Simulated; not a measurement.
# Sr2MoSiO6, a composed functional: a self-consistent calculation at fixed positions

Program: an electronic-structure code (development build), plane waves with its own PAW datasets. The cell is a known structure type with other elements put in, at an estimated volume. It was generated, and needn't be a real material.

## Input

Lengths are in Å, energies in eV and positions fractional. Keys for the starting density, mixing and convergence are left out.

```yaml
crystal:
  lattice:
    - [-0.001448, 5.523036, 0.0]
    - [5.521718, 0.0, 0.0]
    - [2.760819, 2.760006, -3.928349]
  atoms:
    - { symbol: Sr, position: [0.25154, 0.7515, 0.4998] }
    - { symbol: Sr, position: [0.74846, 0.2485, 0.5002] }
    - { symbol: Mo, position: [0.0, 0.0, 0.0] }
    - { symbol: Si, position: [0.5, 0.5, 0.0] }
    - { symbol: O, position: [0.23148, 0.2408, 0.50606] }
    - { symbol: O, position: [0.76852, 0.7592, 0.49394] }
    - { symbol: O, position: [0.2188, 0.25862, 0.01536] }
    - { symbol: O, position: [0.7812, 0.74138, 0.98464] }
    - { symbol: O, position: [0.26686, 0.77728, 0.0164] }
    - { symbol: O, position: [0.73314, 0.22272, 0.9836] }
kpoints:
  mp_grid: { grid: [4, 4, 5], shift: [0.5, 0.5, 0.0] }
magnetization:
  spin_polarized: false
scf:
  occupations: { method: fermi_dirac }
  lower_state_search: "off"
hamiltonian:
  pseudopotentials: { kind: paw }
  xc: { exchange: { slater: 0.52, b88: 0.48 }, correlation: pbe }
basis:
  ecutwfc: 420
```

## Result

- Free energy: -15802.9090 eV per cell, -1580.2909 eV per atom (its zero depends on the PAW datasets)
- Energy extrapolated to zero smearing: -15802.8015 eV per cell
- Valence electrons: 74
- k-points at the start of the run: 40
- Spin: not polarised

Electrons near each atom are the smooth valence density's integral over a sphere (radii in Å: Sr 1.40, Mo 1.40, Si 1.40, O 0.95). The spheres may overlap, only waves up to 11 Å⁻¹ are summed, and the values aren't ionic charges.

| Atom | Electrons |
|---|---|
| Sr 1 | 8.08 |
| Sr 2 | 8.08 |
| Mo 3 | 13.85 |
| Si 4 | 3.95 |
| O 5 | 5.70 |
| O 6 | 5.70 |
| O 7 | 5.71 |
| O 8 | 5.71 |
| O 9 | 5.71 |
| O 10 | 5.71 |

Long-wave Fourier components of the smooth valence density, as its integral over the cell times exp(-iG·r), in electrons:

| h k l | d, Å | Re | Im |
|---|---|---|---|
| 1 0 0 | 4.519 | 10.4 | 0.00 |
| 0 1 1 | 4.518 | 9.26 | 0.00 |
| 1 0 1 | 4.518 | 6.38 | 0.00 |
| 0 1 0 | 4.517 | 10.3 | 0.00 |
| 0 0 1 | 3.928 | 9.11 | 0.00 |
| 1 -1 0 | 3.905 | 8.84 | 0.00 |
| 1 1 1 | 3.904 | 8.34 | 0.00 |
| 1 -1 -1 | 2.770 | 7.15 | 0.00 |
| 1 1 0 | 2.769 | 7.38 | 0.00 |
| 1 -1 1 | 2.769 | 7.42 | 0.00 |
| 1 1 2 | 2.769 | 6.59 | 0.00 |
| 2 0 1 | 2.761 | 8.11 | 0.00 |
| 0 2 1 | 2.761 | 8.46 | 0.00 |
| 1 0 -1 | 2.367 | 6.43 | 0.00 |

This state isn't known to be the ground state.
